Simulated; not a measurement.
# Ti16, PBE: a self-consistent calculation at fixed positions

Program: an electronic-structure code (development build), plane waves with its own PAW datasets. The cell is disordered. It was generated, and needn't be a real material.

## Input

Lengths are in Å, energies in eV and positions fractional. Keys for the starting density, mixing and convergence are left out.

```yaml
crystal:
  lattice:
    - [7.057749, 0.276356, 0.366153]
    - [-0.465086, 6.782632, -0.532375]
    - [0.891985, -0.429223, 6.678059]
  atoms:
    - { symbol: Ti, position: [0.768741, 0.960581, 0.452321] }
    - { symbol: Ti, position: [0.471508, 0.971581, 0.924029] }
    - { symbol: Ti, position: [0.758494, 0.593604, 0.236362] }
    - { symbol: Ti, position: [0.172134, 0.630976, 0.327721] }
    - { symbol: Ti, position: [0.362135, 0.284466, 0.208033] }
    - { symbol: Ti, position: [0.918159, 0.332483, 0.424859] }
    - { symbol: Ti, position: [0.527253, 0.668422, 0.611502] }
    - { symbol: Ti, position: [0.189232, 0.456697, 0.65855] }
    - { symbol: Ti, position: [0.13105, 0.760913, 0.975951] }
    - { symbol: Ti, position: [0.841457, 0.019875, 0.992412] }
    - { symbol: Ti, position: [0.154433, 0.027107, 0.431659] }
    - { symbol: Ti, position: [0.899581, 0.71311, 0.675817] }
    - { symbol: Ti, position: [0.058835, 0.358982, 0.030221] }
    - { symbol: Ti, position: [0.47657, 0.596435, 0.008649] }
    - { symbol: Ti, position: [0.76018, 0.337417, 0.821637] }
    - { symbol: Ti, position: [0.525037, 0.26503, 0.538997] }
kpoints:
  mp_grid: { grid: [3, 3, 3], shift: [0.0, 0.0, 0.5] }
magnetization:
  spin_polarized: false
scf:
  occupations: { method: fermi_dirac }
  lower_state_search: "off"
hamiltonian:
  pseudopotentials: { kind: paw }
  xc: pbe
basis:
  ecutwfc: 420
```

## Result

- Free energy: -39986.0555 eV per cell, -2499.1285 eV per atom (its zero depends on the PAW datasets)
- Energy extrapolated to zero smearing: -39985.5766 eV per cell
- Valence electrons: 192
- k-points at the start of the run: 14
- Spin: not polarised

Electrons near each atom are the smooth valence density's integral over a sphere (radii in Å: Ti 1.40). The spheres may overlap, only waves up to 11 Å⁻¹ are summed, and the values aren't ionic charges.

| Atom | Electrons |
|---|---|
| Ti 1 | 10.90 |
| Ti 2 | 10.81 |
| Ti 3 | 10.85 |
| Ti 4 | 11.07 |
| Ti 5 | 10.94 |
| Ti 6 | 11.10 |
| Ti 7 | 10.93 |
| Ti 8 | 11.04 |
| Ti 9 | 10.91 |
| Ti 10 | 10.79 |
| Ti 11 | 10.74 |
| Ti 12 | 10.96 |
| Ti 13 | 11.03 |
| Ti 14 | 10.95 |
| Ti 15 | 10.90 |
| Ti 16 | 10.91 |

Long-wave Fourier components of the smooth valence density, as its integral over the cell times exp(-iG·r), in electrons:

| h k l | d, Å | Re | Im |
|---|---|---|---|
| 1 0 0 | 6.956 | 9.57 | 4.55 |
| 0 1 0 | 6.743 | -21.3 | 0.98 |
| 0 0 1 | 6.569 | -3.38 | -0.81 |
| 1 0 1 | 5.266 | -14.2 | -12.4 |
| 0 1 -1 | 5.091 | 8.36 | 5.84 |
| 1 -1 0 | 4.857 | -2.47 | 8.29 |
| 1 1 0 | 4.826 | -0.49 | 9.96 |
| 1 -1 1 | 4.420 | -14.5 | -3.26 |
| 1 0 -1 | 4.402 | 6.70 | 2.28 |
| 0 1 1 | 4.395 | -4.78 | 5.89 |
| 1 1 1 | 3.925 | 3.19 | -1.33 |
| 1 1 -1 | 3.855 | 6.23 | -8.71 |
| 1 -1 -1 | 3.537 | -5.63 | 16.4 |
| 2 0 0 | 3.478 | 0.91 | 0.33 |

This state isn't known to be the ground state.
